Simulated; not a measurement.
# Fe2S2, PBE: a self-consistent calculation at fixed positions

Program: an electronic-structure code (development build), plane waves with its own PAW datasets. The cell is a known structure type with other elements put in, at an estimated volume. It was generated, and needn't be a real material.

## Input

Lengths are in Å, energies in eV and positions fractional. Keys for the starting density, mixing and convergence are left out.

```yaml
crystal:
  lattice:
    - [5.23878904, 2.61939452, 2.61939452]
    - [2.61939452, 5.23878904, 2.61939452]
    - [2.61939452, 2.61939452, 5.23878904]
  atoms:
    - { symbol: Fe, position: [0.0, 0.0, 0.0], spin: 4.0 }
    - { symbol: Fe, position: [0.5, 0.5, 0.5], spin: -4.0 }
    - { symbol: S, position: [0.25, 0.25, 0.25] }
    - { symbol: S, position: [0.75, 0.75, 0.75] }
kpoints:
  mp_grid: { grid: [6, 6, 6], shift: [0.5, 0.5, 0.5] }
magnetization:
  spin_polarized: true
scf:
  occupations: { method: fermi_dirac }
hamiltonian:
  pseudopotentials: { kind: paw }
  xc: pbe
basis:
  ecutwfc: 420
```

## Result

- Free energy: -10765.2038 eV per cell, -2691.3010 eV per atom (its zero depends on the PAW datasets)
- Energy extrapolated to zero smearing: -10765.1111 eV per cell
- Valence electrons: 44
- k-points at the start of the run: 28
- Spin: collinear
- Total spin moment of the cell: about 0.0 μB

Electrons near each atom are the smooth valence density's integral over a sphere (radii in Å: Fe 1.40, S 1.32). The spheres may overlap, only waves up to 11 Å⁻¹ are summed, and the values aren't ionic charges. The spin moments are the program's own, from other spheres that don't overlap.

| Atom | Electrons | Spin moment, μB |
|---|---|---|
| Fe 1 | 15.03 | 3.31 |
| Fe 2 | 15.03 | -3.31 |
| S 3 | 5.32 | 0.00 |
| S 4 | 5.32 | 0.00 |

Long-wave Fourier components of the smooth valence density, as the integral over the cell of the density times exp(-iG·r), in electrons:

| h k l | d, Å | Re | Im |
|---|---|---|---|
| 0 1 1 | 3.025 | 17.4 | 0.00 |
| 1 0 1 | 3.025 | 17.4 | 0.00 |
| 1 1 0 | 3.025 | 17.4 | 0.00 |
| 2 2 2 | 3.025 | 17.4 | 0.00 |
| 1 2 1 | 2.619 | 24.8 | 0.00 |
| 2 1 1 | 2.619 | 24.8 | 0.00 |
| 1 1 2 | 2.619 | 24.8 | 0.00 |
| 0 1 -1 | 1.852 | 16.6 | 0.00 |
| 1 0 -1 | 1.852 | 16.6 | 0.00 |
| 1 -1 0 | 1.852 | 16.6 | 0.00 |
| 3 2 3 | 1.852 | 16.7 | 0.00 |
| 3 3 2 | 1.852 | 16.7 | 0.00 |
| 2 3 3 | 1.852 | 16.7 | 0.00 |
| 0 2 0 | 1.580 | 12.8 | 0.00 |

This state isn't known to be the ground state.
